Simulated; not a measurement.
# Pr2B2Ni6, PBE +U: a self-consistent calculation at fixed positions

Program: an electronic-structure code (development build), plane waves with its own PAW datasets. The cell is a known structure type with other elements put in, at an estimated volume. It was generated, and needn't be a real material.

## Input

Lengths are in Å, energies in eV and positions fractional. Keys for the starting density, mixing and convergence are left out.

```yaml
crystal:
  lattice:
    - [4.10599926, 0.0, 0.0]
    - [0.0, 8.21199852, 0.0]
    - [0.0, 0.0, 4.10599926]
  atoms:
    - { symbol: Pr, position: [0.0, 0.0, 0.0], spin: 2.0 }
    - { symbol: Pr, position: [0.0, 0.5, 0.0], spin: 2.0 }
    - { symbol: B, position: [0.5, 0.25, 0.5], spin: 0.0 }
    - { symbol: B, position: [0.5, 0.75, 0.5], spin: 0.0 }
    - { symbol: Ni, position: [0.0, 0.25, 0.5], spin: 2.0 }
    - { symbol: Ni, position: [0.0, 0.75, 0.5], spin: 2.0 }
    - { symbol: Ni, position: [0.5, 0.0, 0.5], spin: 2.0 }
    - { symbol: Ni, position: [0.5, 0.5, 0.5], spin: 2.0 }
    - { symbol: Ni, position: [0.5, 0.25, 0.0], spin: 2.0 }
    - { symbol: Ni, position: [0.5, 0.75, 0.0], spin: 2.0 }
kpoints:
  mp_grid: { grid: [5, 3, 5], shift: [0.5, 0.0, 0.5] }
magnetization:
  spin_polarized: true
scf:
  occupations: { method: fermi_dirac }
hamiltonian:
  pseudopotentials: { kind: paw }
  xc: pbe
  hubbard:
    projectors: all-electron-ortho-atomic
    sites:
      - { species: Ni, l: d, u_eff: 3.22 }
      - { species: Pr, l: f, u_eff: 4.17 }
basis:
  ecutwfc: 420
```

## Result

- Free energy: -49211.3484 eV per cell, -4921.1348 eV per atom (its zero depends on the PAW datasets)
- Energy extrapolated to zero smearing: -49211.2290 eV per cell
- Valence electrons: 140
- k-points at the start of the run: 38 (the crystal's symmetry wasn't imposed)
- Spin: collinear
- Total spin moment of the cell: about 5.9 μB

Electrons near each atom are the smooth valence density's integral over a sphere (radii in Å: Pr 1.40, B 1.15, Ni 1.38). The spheres may overlap, only waves up to 11 Å⁻¹ are summed, and the values aren't ionic charges. The spin moments are the program's own, from other spheres that don't overlap.

| Atom | Electrons | Spin moment, μB |
|---|---|---|
| Pr 1 | 10.45 | 1.98 |
| Pr 2 | 10.45 | 1.98 |
| B 3 | 3.09 | 0.04 |
| B 4 | 3.09 | 0.04 |
| Ni 5 | 17.86 | 0.23 |
| Ni 6 | 17.86 | 0.23 |
| Ni 7 | 17.86 | 0.24 |
| Ni 8 | 17.86 | 0.24 |
| Ni 9 | 17.86 | 0.23 |
| Ni 10 | 17.86 | 0.23 |

Long-wave Fourier components of the smooth valence density, as its integral over the cell times exp(-iG·r), in electrons:

| h k l | d, Å | Re | Im |
|---|---|---|---|
| 0 0 1 | 4.106 | -18.9 | 0.00 |
| 0 2 0 | 4.106 | -18.9 | 0.00 |
| 1 0 0 | 4.106 | -18.9 | 0.00 |
| 0 2 1 | 2.903 | -13.7 | 0.00 |
| 0 2 -1 | 2.903 | -13.7 | 0.00 |
| 1 0 1 | 2.903 | -13.7 | 0.00 |
| 1 0 -1 | 2.903 | -13.7 | 0.00 |
| 1 2 0 | 2.903 | -13.7 | 0.00 |
| 1 -2 0 | 2.903 | -13.7 | 0.00 |
| 1 2 1 | 2.371 | 77.3 | 0.00 |
| 1 2 -1 | 2.371 | 77.3 | 0.00 |
| 1 -2 1 | 2.371 | 77.3 | 0.00 |
| 1 -2 -1 | 2.371 | 77.3 | 0.00 |
| 0 3 1 | 2.278 | 0.03 | 0.00 |

This state isn't known to be the ground state. An open f shell has many self-consistent states, and a run often ends in a higher one.
